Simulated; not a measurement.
# Os3Eu3Mn9, r2SCAN: a self-consistent calculation at fixed positions

Program: an electronic-structure code (development build), plane waves with its own PAW datasets. The cell is a known structure type with other elements put in, at an estimated volume. It was generated, and needn't be a real material.

## Input

Lengths are in Å, energies in eV and positions fractional. Keys for the starting density, mixing and convergence are left out.

```yaml
crystal:
  lattice:
    - [6.24650968, 0.0, 0.0]
    - [0.0, 6.24650968, 0.0]
    - [0.0, 0.0, 6.24650968]
  atoms:
    - { symbol: Os, position: [0.0, 0.5, 0.5] }
    - { symbol: Os, position: [0.5, 0.0, 0.5] }
    - { symbol: Os, position: [0.5, 0.5, 0.0] }
    - { symbol: Eu, position: [0.5, 0.0, 0.0] }
    - { symbol: Eu, position: [0.0, 0.5, 0.0] }
    - { symbol: Eu, position: [0.0, 0.0, 0.5] }
    - { symbol: Mn, position: [0.0, 0.0, 0.0] }
    - { symbol: Mn, position: [0.29015, 0.29015, 0.29015] }
    - { symbol: Mn, position: [0.70985, 0.29015, 0.29015] }
    - { symbol: Mn, position: [0.70985, 0.70985, 0.29015] }
    - { symbol: Mn, position: [0.29015, 0.70985, 0.29015] }
    - { symbol: Mn, position: [0.29015, 0.70985, 0.70985] }
    - { symbol: Mn, position: [0.70985, 0.70985, 0.70985] }
    - { symbol: Mn, position: [0.70985, 0.29015, 0.70985] }
    - { symbol: Mn, position: [0.29015, 0.29015, 0.70985] }
kpoints:
  mp_grid: { grid: [3, 3, 3], shift: [0.5, 0.5, 0.5] }
magnetization:
  spin_polarized: false
scf:
  occupations: { method: fermi_dirac }
hamiltonian:
  pseudopotentials: { kind: paw }
  xc: r2scan
basis:
  ecutwfc: 500
```

## Result

- Free energy: -95633.0927 eV per cell, -6375.5395 eV per atom (its zero depends on the PAW datasets)
- Energy extrapolated to zero smearing: -95632.4568 eV per cell
- Valence electrons: 234
- k-points at the start of the run: 14 (the crystal's symmetry wasn't imposed)
- Spin: not polarised

Electrons near each atom are the smooth valence density's integral over a sphere (radii in Å: Os 1.40, Eu 1.40, Mn 1.40). The spheres may overlap, only waves up to 11 Å⁻¹ are summed, and the values aren't ionic charges.

| Atom | Electrons |
|---|---|
| Os 1 | 14.98 |
| Os 2 | 14.98 |
| Os 3 | 14.98 |
| Eu 4 | 14.94 |
| Eu 5 | 14.94 |
| Eu 6 | 14.94 |
| Mn 7 | 14.09 |
| Mn 8 | 14.68 |
| Mn 9 | 14.68 |
| Mn 10 | 14.68 |
| Mn 11 | 14.68 |
| Mn 12 | 14.68 |
| Mn 13 | 14.68 |
| Mn 14 | 14.68 |
| Mn 15 | 14.68 |

Long-wave Fourier components of the smooth valence density, as its integral over the cell times exp(-iG·r), in electrons:

| h k l | d, Å | Re | Im |
|---|---|---|---|
| 0 0 1 | 6.247 | -13.0 | 0.00 |
| 0 1 0 | 6.247 | -13.0 | 0.00 |
| 1 0 0 | 6.247 | -13.0 | 0.00 |
| 0 1 1 | 4.417 | -6.09 | 0.00 |
| 0 1 -1 | 4.417 | -6.09 | 0.00 |
| 1 0 1 | 4.417 | -6.09 | 0.00 |
| 1 0 -1 | 4.417 | -6.09 | 0.00 |
| 1 1 0 | 4.417 | -6.09 | 0.00 |
| 1 -1 0 | 4.417 | -6.09 | 0.00 |
| 1 1 1 | 3.606 | 8.78 | 0.00 |
| 1 1 -1 | 3.606 | 8.78 | 0.00 |
| 1 -1 1 | 3.606 | 8.78 | 0.00 |
| 1 -1 -1 | 3.606 | 8.78 | 0.00 |
| 0 0 2 | 3.123 | -5.93 | 0.00 |

This state isn't known to be the ground state.
